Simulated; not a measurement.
# Cr2F12Mg2, PBE +U: a self-consistent calculation at fixed positions

Program: an electronic-structure code (development build), plane waves with its own PAW datasets. The cell matches entry 1525281 of the Crystallography Open Database, at 0.987 times its volume per atom.

## Input

Lengths are in Å, energies in eV and positions fractional. Keys for the starting density, mixing and convergence are left out.

```yaml
crystal:
  lattice:
    - [2.53441406, -1.46323955, 8.7238405]
    - [-2.53441406, 1.46324951, 4.36192025]
    - [2.53441406, 4.38973857, 0.0]
  atoms:
    - { symbol: Cr, position: [0.0, 0.0, 0.0] }
    - { symbol: Cr, position: [0.5, 0.0, 0.5] }
    - { symbol: F, position: [0.0525, 0.655, 0.1925] }
    - { symbol: F, position: [0.5525, 0.655, 0.6925] }
    - { symbol: F, position: [0.2575, 0.245, 0.6025] }
    - { symbol: F, position: [0.7575, 0.245, 0.1025] }
    - { symbol: F, position: [0.45, 0.86, 0.205] }
    - { symbol: F, position: [0.95, 0.86, 0.705] }
    - { symbol: F, position: [0.4475, 0.345, 0.3075] }
    - { symbol: F, position: [0.9475, 0.345, 0.8075] }
    - { symbol: F, position: [0.2425, 0.755, 0.8975] }
    - { symbol: F, position: [0.7425, 0.755, 0.3975] }
    - { symbol: F, position: [0.05, 0.14, 0.295] }
    - { symbol: F, position: [0.55, 0.14, 0.795] }
    - { symbol: Mg, position: [0.0, 0.5, 0.5] }
    - { symbol: Mg, position: [0.5, 0.5, 0.0] }
kpoints:
  mp_grid: { grid: [3, 4, 4], shift: [0.5, 0.0, 0.5] }
magnetization:
  spin_polarized: true
scf:
  occupations: { method: fermi_dirac }
hamiltonian:
  pseudopotentials: { kind: paw }
  xc: pbe
  hubbard: { projectors: atomic, sites: [{ species: Cr, l: d, u_eff: 2.38 }] }
basis:
  ecutwfc: 420
```

## Result

- Free energy: -20311.3649 eV per cell, -1269.4603 eV per atom (its zero depends on the PAW datasets)
- Energy extrapolated to zero smearing: -20311.3368 eV per cell
- Valence electrons: 132
- k-points at the start of the run: 24
- Spin: collinear
- Total spin moment of the cell: about 4.0 μB

Electrons near each atom are the smooth valence density's integral over a sphere (radii in Å: Cr 1.40, F 0.96, Mg 1.40). The spheres may overlap, only waves up to 11 Å⁻¹ are summed, and the values aren't ionic charges. The spin moments are the program's own, from other spheres that don't overlap.

| Atom | Electrons | Spin moment, μB |
|---|---|---|
| Cr 1 | 14.92 | 1.67 |
| Cr 2 | 14.92 | 1.67 |
| F 3 | 6.74 | -0.01 |
| F 4 | 6.74 | -0.01 |
| F 5 | 6.74 | -0.01 |
| F 6 | 6.74 | -0.01 |
| F 7 | 6.74 | -0.01 |
| F 8 | 6.74 | -0.01 |
| F 9 | 6.74 | -0.01 |
| F 10 | 6.74 | -0.01 |
| F 11 | 6.74 | -0.01 |
| F 12 | 6.74 | -0.01 |
| F 13 | 6.74 | -0.01 |
| F 14 | 6.74 | -0.01 |
| Mg 15 | 10.10 | 0.00 |
| Mg 16 | 10.10 | 0.00 |

Long-wave Fourier components of the smooth valence density, as its integral over the cell times exp(-iG·r), in electrons:

| h k l | d, Å | Re | Im |
|---|---|---|---|
| 2 1 0 | 4.362 | 10.5 | 0.00 |
| 1 0 -1 | 4.162 | 8.19 | 0.00 |
| 0 1 0 | 4.162 | 8.19 | 0.00 |
| 1 0 1 | 4.162 | 8.19 | 0.00 |
| 1 1 1 | 3.645 | 49.6 | 0.00 |
| 2 0 0 | 3.645 | 49.6 | 0.00 |
| 1 1 -1 | 3.645 | 49.6 | 0.00 |
| 3 1 1 | 2.623 | 18.1 | 0.00 |
| 2 2 0 | 2.623 | 18.1 | 0.00 |
| 3 1 -1 | 2.623 | 18.1 | 0.00 |
| 1 -1 -1 | 2.534 | 3.36 | 0.00 |
| 0 0 2 | 2.534 | 3.36 | 0.00 |
| 1 -1 1 | 2.534 | 3.36 | 0.00 |
| 3 2 1 | 2.248 | 1.81 | 0.00 |

This state isn't known to be the ground state.
